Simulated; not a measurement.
# Ga8Dy2, PBE: a self-consistent calculation at fixed positions

Program: an electronic-structure code (development build), plane waves with its own PAW datasets. The cell is a known structure type with other elements put in, at an estimated volume. It was generated, and needn't be a real material.

## Input

Lengths are in Å, energies in eV and positions fractional. Keys for the starting density, mixing and convergence are left out.

```yaml
crystal:
  lattice:
    - [0.0, 4.31982287, 0.0]
    - [4.31982287, 0.0, 0.0]
    - [4.31982187, 4.31982187, -11.51135609]
  atoms:
    - { symbol: Ga, position: [0.75, 0.25, 0.25], spin: 0.0 }
    - { symbol: Ga, position: [0.75, 0.25, 0.75], spin: 0.0 }
    - { symbol: Ga, position: [0.25, 0.75, 0.25], spin: 0.0 }
    - { symbol: Ga, position: [0.25, 0.75, 0.75], spin: 0.0 }
    - { symbol: Dy, position: [0.0, 0.0, 0.0], spin: 5.0 }
    - { symbol: Dy, position: [0.0, 0.0, 0.5], spin: -5.0 }
    - { symbol: Ga, position: [0.3888, 0.3888, 0.1112], spin: 0.0 }
    - { symbol: Ga, position: [0.3888, 0.3888, 0.6112], spin: 0.0 }
    - { symbol: Ga, position: [0.6112, 0.6112, 0.3888], spin: 0.0 }
    - { symbol: Ga, position: [0.6112, 0.6112, 0.8888], spin: 0.0 }
kpoints:
  mp_grid: { grid: [5, 5, 2], shift: [0.0, 0.0, 0.5] }
magnetization:
  spin_polarized: true
scf:
  occupations: { method: fermi_dirac }
hamiltonian:
  pseudopotentials: { kind: paw }
  xc: pbe
basis:
  ecutwfc: 420
```

## Result

- Free energy: -51478.7603 eV per cell, -5147.8760 eV per atom (its zero depends on the PAW datasets)
- Energy extrapolated to zero smearing: -51478.5901 eV per cell
- Valence electrons: 144
- k-points at the start of the run: 15
- Spin: collinear
- Total spin moment of the cell: about 0.0 μB

Electrons near each atom are the smooth valence density's integral over a sphere (radii in Å: Ga 1.40, Dy 1.40). The spheres may overlap, only waves up to 11 Å⁻¹ are summed, and the values aren't ionic charges. The spin moments are the program's own, from other spheres that don't overlap.

| Atom | Electrons | Spin moment, μB |
|---|---|---|
| Ga 1 | 12.00 | 0.00 |
| Ga 2 | 12.00 | 0.00 |
| Ga 3 | 12.00 | 0.00 |
| Ga 4 | 12.00 | 0.00 |
| Dy 5 | 17.74 | 4.50 |
| Dy 6 | 17.74 | -4.50 |
| Ga 7 | 12.13 | 0.00 |
| Ga 8 | 12.13 | 0.00 |
| Ga 9 | 12.13 | 0.00 |
| Ga 10 | 12.13 | 0.00 |

Long-wave Fourier components of the smooth valence density, as its integral over the cell times exp(-iG·r), in electrons:

| h k l | d, Å | Re | Im |
|---|---|---|---|
| 0 0 2 | 5.756 | -4.03 | 0.00 |
| 0 1 0 | 4.044 | -2.06 | 0.00 |
| 0 1 2 | 4.044 | -2.06 | 0.00 |
| 1 0 0 | 4.044 | -2.06 | 0.00 |
| 1 0 2 | 4.044 | -2.06 | 0.00 |
| 1 1 2 | 3.055 | 25.4 | 0.00 |
| 1 -1 0 | 3.055 | 25.4 | 0.00 |
| 0 0 4 | 2.878 | 26.5 | 0.00 |
| 0 1 4 | 2.869 | 42.2 | 0.00 |
| 0 1 -2 | 2.869 | 42.2 | 0.00 |
| 1 0 4 | 2.869 | 42.2 | 0.00 |
| 1 0 -2 | 2.869 | 42.2 | 0.00 |
| 1 1 4 | 2.698 | 63.3 | 0.00 |
| 1 -1 2 | 2.698 | 63.3 | 0.00 |

This state isn't known to be the ground state. An open f shell has many self-consistent states, and a run often ends in a higher one.
